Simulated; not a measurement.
# Pb2Sb2O4Cl2, PBE: a self-consistent calculation at fixed positions

Program: an electronic-structure code (development build), plane waves with its own PAW datasets. The cell is a slab in vacuum. It was generated, and needn't be a real material.

## Input

Lengths are in Å, energies in eV and positions fractional. Keys for the starting density, mixing and convergence are left out.

```yaml
crystal:
  lattice:
    - [6.72911, 0.0, 0.0]
    - [-0.022943, 5.465226, 0.0]
    - [0.0, 0.0, 21.38736066]
  atoms:
    - { symbol: Pb, position: [0.407167, 0.757016, 0.50868434] }
    - { symbol: Pb, position: [0.010218, 0.268097, 0.56483619] }
    - { symbol: Sb, position: [0.907242, 0.752269, 0.43590696] }
    - { symbol: Sb, position: [0.18499, 0.25188, 0.39743099] }
    - { symbol: O, position: [0.12494, 0.002526, 0.46809425] }
    - { symbol: O, position: [0.302731, 0.513535, 0.6000687] }
    - { symbol: O, position: [0.298868, 0.017499, 0.60256901] }
    - { symbol: O, position: [0.11725, 0.504459, 0.46809504] }
    - { symbol: Cl, position: [0.791062, 0.766014, 0.59302899] }
    - { symbol: Cl, position: [0.620491, 0.26376, 0.47745026] }
kpoints:
  mp_grid: { grid: [3, 4, 1], shift: [0.5, 0.5, 0.0] }
magnetization:
  spin_polarized: false
scf:
  occupations: { method: fermi_dirac }
  lower_state_search: "off"
hamiltonian:
  pseudopotentials: { kind: paw }
  xc: pbe
efield:
  axis: 3
  dipole_correction: true
  amplitude: -0.242
basis:
  ecutwfc: 420
```

## Result

- Free energy: -41204.3738 eV per cell, -4120.4374 eV per atom (its zero depends on the PAW datasets)
- Energy extrapolated to zero smearing: -41204.2510 eV per cell
- Valence electrons: 96
- k-points at the start of the run: 6
- Spin: not polarised

Electrons near each atom are the smooth valence density's integral over a sphere (radii in Å: Pb 1.40, Sb 1.40, O 0.95, Cl 1.28). The spheres may overlap, only waves up to 11 Å⁻¹ are summed, and the values aren't ionic charges.

| Atom | Electrons |
|---|---|
| Pb 1 | 11.80 |
| Pb 2 | 11.75 |
| Sb 3 | 12.96 |
| Sb 4 | 13.02 |
| O 5 | 5.64 |
| O 6 | 5.28 |
| O 7 | 5.25 |
| O 8 | 5.65 |
| Cl 9 | 6.08 |
| Cl 10 | 6.13 |

Long-wave Fourier components of the smooth valence density, as its integral over the cell times exp(-iG·r), in electrons:

| h k l | d, Å | Re | Im |
|---|---|---|---|
| 0 0 1 | 21.387 | -85.7 | -0.66 |
| 0 0 2 | 10.694 | 59.0 | 1.69 |
| 0 0 3 | 7.129 | -26.2 | -3.47 |
| 1 0 0 | 6.729 | 19.6 | -20.6 |
| 1 0 1 | 6.419 | -18.2 | 11.7 |
| 1 0 -1 | 6.419 | -15.6 | 22.9 |
| 1 0 2 | 5.695 | 11.3 | -0.01 |
| 1 0 -2 | 5.695 | 8.11 | -18.3 |
| 0 1 0 | 5.465 | -0.66 | -0.03 |
| 0 0 4 | 5.347 | -1.34 | 6.07 |
| 0 1 1 | 5.295 | -2.11 | -1.44 |
| 0 1 -1 | 5.295 | 3.46 | -1.45 |
| 1 0 3 | 4.894 | -1.00 | -9.59 |
| 1 0 -3 | 4.894 | 0.24 | 9.68 |

This state isn't known to be the ground state.
